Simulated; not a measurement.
# Cd2Pr, PBE +U: a self-consistent calculation at fixed positions

Program: an electronic-structure code (development build), plane waves with its own PAW datasets. The cell is strained, with displaced atoms. It was generated, and needn't be a real material.

## Input

Lengths are in Å, energies in eV and positions fractional. Keys for the starting density, mixing and convergence are left out.

```yaml
crystal:
  lattice:
    - [5.065515, -0.004761, -0.000931]
    - [-2.536881, 4.378642, 0.004879]
    - [-0.000636, 0.003482, 3.468187]
  atoms:
    - { symbol: Cd, position: [0.320022, 0.663945, 0.432424] }
    - { symbol: Cd, position: [0.667795, 0.341334, 0.569499] }
    - { symbol: Pr, position: [0.984653, 0.99511, 0.971309] }
kpoints:
  mp_grid: { grid: [4, 4, 5], shift: [0.0, 0.5, 0.0] }
magnetization:
  spin_polarized: true
scf:
  occupations: { method: fermi_dirac, width: 0.0109 }
hamiltonian:
  pseudopotentials: { kind: paw }
  xc: pbe
  hubbard:
    projectors: all-electron-ortho-atomic
    sites: [{ species: Pr, l: f, u_eff: 6.21 }]
basis:
  ecutwfc: 420
```

## Result

- Free energy: -23443.6764 eV per cell, -7814.5588 eV per atom (its zero depends on the PAW datasets)
- Energy extrapolated to zero smearing: -23443.6762 eV per cell
- Valence electrons: 53
- k-points at the start of the run: 40
- Spin: collinear
- Total spin moment of the cell: about 2.2 μB

Electrons near each atom are the smooth valence density's integral over a sphere (radii in Å: Cd 1.40, Pr 1.40). The spheres may overlap, only waves up to 11 Å⁻¹ are summed, and the values aren't ionic charges. The spin moments are the program's own, from other spheres that don't overlap.

| Atom | Electrons | Spin moment, μB |
|---|---|---|
| Cd 1 | 18.80 | 0.00 |
| Cd 2 | 18.81 | 0.00 |
| Pr 3 | 10.38 | 2.05 |

Eigenvalues of the Hubbard occupation matrices (spin up; spin down):

- Pr 3 4f: 0.00 0.01 0.01 0.01 0.01 1.00 1.00; 0.00 0.00 0.00 0.00 0.00 0.00 0.00

Long-wave Fourier components of the smooth valence density, as its integral over the cell times exp(-iG·r), in electrons:

| h k l | d, Å | Re | Im |
|---|---|---|---|
| 1 -1 0 | 4.388 | -8.34 | -0.37 |
| 1 0 0 | 4.381 | -6.75 | 0.24 |
| 0 1 0 | 4.376 | -8.96 | 0.55 |
| 0 0 1 | 3.468 | -20.2 | 1.36 |
| 1 -1 -1 | 2.723 | 7.31 | -0.39 |
| 0 1 1 | 2.721 | 25.5 | 0.51 |
| 1 0 1 | 2.720 | 5.73 | 1.33 |
| 1 -1 1 | 2.719 | 25.1 | 2.15 |
| 1 0 -1 | 2.718 | 24.4 | 0.47 |
| 0 1 -1 | 2.716 | 7.82 | -0.74 |
| 2 -1 0 | 2.533 | 27.5 | 2.86 |
| 1 -2 0 | 2.530 | 27.6 | 1.82 |
| 1 1 0 | 2.526 | 27.6 | 1.04 |
| 2 -2 0 | 2.194 | -6.61 | -0.66 |

This state isn't known to be the ground state. An open f shell has many self-consistent states, and a run often ends in a higher one.
